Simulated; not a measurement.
# Ir2Hf4, a composed functional: a self-consistent calculation at fixed positions

Program: an electronic-structure code (development build), plane waves with its own PAW datasets. The cell is a known structure type with other elements put in, at an estimated volume. It was generated, and needn't be a real material.

## Input

Lengths are in Å, energies in eV and positions fractional. Keys for the starting density, mixing and convergence are left out.

```yaml
crystal:
  lattice:
    - [5.57279186, 0.0, 0.0]
    - [0.0, 5.57279186, 0.0]
    - [0.0, 0.0, 3.90717604]
  atoms:
    - { symbol: Ir, position: [0.0, 0.0, 0.0] }
    - { symbol: Ir, position: [0.5, 0.5, 0.5] }
    - { symbol: Hf, position: [0.3077, 0.3077, 0.0] }
    - { symbol: Hf, position: [0.1923, 0.8077, 0.5] }
    - { symbol: Hf, position: [0.6923, 0.6923, 0.0] }
    - { symbol: Hf, position: [0.8077, 0.1923, 0.5] }
kpoints:
  mp_grid: { grid: [3, 3, 5], shift: [0.0, 0.0, 0.5] }
magnetization:
  spin_polarized: false
scf:
  occupations: { method: cold, width: 0.0957 }
  lower_state_search: "off"
hamiltonian:
  pseudopotentials: { kind: paw }
  xc: { exchange: { rpw86: 0.32, pbe: 0.68 }, correlation: pbesol }
basis:
  ecutwfc: 420
```

## Result

- Free energy: -86981.9912 eV per cell, -14496.9985 eV per atom (its zero depends on the PAW datasets)
- Energy extrapolated to zero smearing: -86981.9915 eV per cell
- Valence electrons: 138
- k-points at the start of the run: 9
- Spin: not polarised

Electrons near each atom are the smooth valence density's integral over a sphere (radii in Å: Ir 1.40, Hf 1.40). The spheres may overlap, only waves up to 11 Å⁻¹ are summed, and the values aren't ionic charges.

| Atom | Electrons |
|---|---|
| Ir 1 | 16.88 |
| Ir 2 | 16.88 |
| Hf 3 | 24.40 |
| Hf 4 | 24.40 |
| Hf 5 | 24.40 |
| Hf 6 | 24.40 |

Long-wave Fourier components of the smooth valence density, as its integral over the cell times exp(-iG·r), in electrons:

| h k l | d, Å | Re | Im |
|---|---|---|---|
| 1 1 0 | 3.941 | 35.1 | 0.00 |
| 1 -1 0 | 3.941 | 35.1 | 0.00 |
| 0 1 1 | 3.199 | -4.47 | 0.00 |
| 0 1 -1 | 3.199 | -4.47 | 0.00 |
| 1 0 1 | 3.199 | -4.47 | 0.00 |
| 1 0 -1 | 3.199 | -4.47 | 0.00 |
| 0 2 0 | 2.786 | -31.0 | 0.00 |
| 2 0 0 | 2.786 | -31.0 | 0.00 |
| 1 1 1 | 2.775 | -57.6 | 0.00 |
| 1 1 -1 | 2.775 | -57.6 | 0.00 |
| 1 -1 1 | 2.775 | 57.6 | 0.00 |
| 1 -1 -1 | 2.775 | 57.6 | 0.00 |
| 1 2 0 | 2.492 | 37.4 | 0.00 |
| 1 -2 0 | 2.492 | -37.4 | 0.00 |

This state isn't known to be the ground state.
